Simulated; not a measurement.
# Bi2Te2Se, a composed functional: a self-consistent calculation at fixed positions

Program: an electronic-structure code (development build), plane waves with its own PAW datasets. The cell is a known structure type with other elements put in, then strained and with its atoms displaced. It was generated, and needn't be a real material.

## Input

Lengths are in Å, energies in eV and positions fractional. Keys for the starting density, mixing and convergence are left out.

```yaml
crystal:
  lattice:
    - [4.367768, 0.098609, 0.029039]
    - [-2.098486, 3.745102, -0.026935]
    - [-2.087602, 1.182019, 10.158657]
  atoms:
    - { symbol: Bi, position: [0.08997, 0.876474, 0.319109] }
    - { symbol: Bi, position: [0.903662, 0.10417, 0.663591] }
    - { symbol: Te, position: [0.761332, 0.331392, 0.145128] }
    - { symbol: Te, position: [0.257234, 0.62626, 0.877955] }
    - { symbol: Se, position: [0.565177, 0.502426, 0.501555] }
kpoints:
  mp_grid: { grid: [5, 5, 2], shift: [0.5, 0.5, 0.5] }
magnetization:
  spin_polarized: false
scf:
  occupations: { method: fermi_dirac, width: 0.0333 }
  lower_state_search: "off"
hamiltonian:
  pseudopotentials: { kind: paw }
  xc: { exchange: r2scan, correlation: pbesol }
basis:
  ecutwfc: 500
```

## Result

- Free energy: -44345.2617 eV per cell, -8869.0523 eV per atom (its zero depends on the PAW datasets)
- Energy extrapolated to zero smearing: -44345.2617 eV per cell
- Valence electrons: 78
- k-points at the start of the run: 25
- Spin: not polarised

Electrons near each atom are the smooth valence density's integral over a sphere (radii in Å: Bi 1.40, Te 1.40, Se 1.40). The spheres may overlap, only waves up to 11 Å⁻¹ are summed, and the values aren't ionic charges.

| Atom | Electrons |
|---|---|
| Bi 1 | 12.65 |
| Bi 2 | 12.57 |
| Te 3 | 14.05 |
| Te 4 | 13.97 |
| Se 5 | 15.04 |

Long-wave Fourier components of the smooth valence density, as its integral over the cell times exp(-iG·r), in electrons:

| h k l | d, Å | Re | Im |
|---|---|---|---|
| 0 0 1 | 10.177 | -8.26 | -1.97 |
| 0 0 2 | 5.088 | -1.83 | -1.14 |
| 1 0 0 | 3.832 | 5.03 | 5.24 |
| 0 1 0 | 3.766 | -11.1 | -0.70 |
| 1 0 -1 | 3.733 | -3.05 | -5.11 |
| 1 -1 -1 | 3.677 | 0.12 | 3.53 |
| 0 1 1 | 3.674 | -5.38 | -1.16 |
| 1 -1 0 | 3.618 | -0.99 | -1.59 |
| 1 0 1 | 3.455 | 10.8 | -8.07 |
| 0 1 -1 | 3.405 | -0.70 | 0.65 |
| 0 0 3 | 3.392 | -11.0 | 6.84 |
| 1 -1 -2 | 3.318 | 8.30 | -2.46 |
| 1 0 -2 | 3.249 | -46.1 | 4.04 |
| 0 1 2 | 3.211 | -41.8 | -2.11 |

This state isn't known to be the ground state.
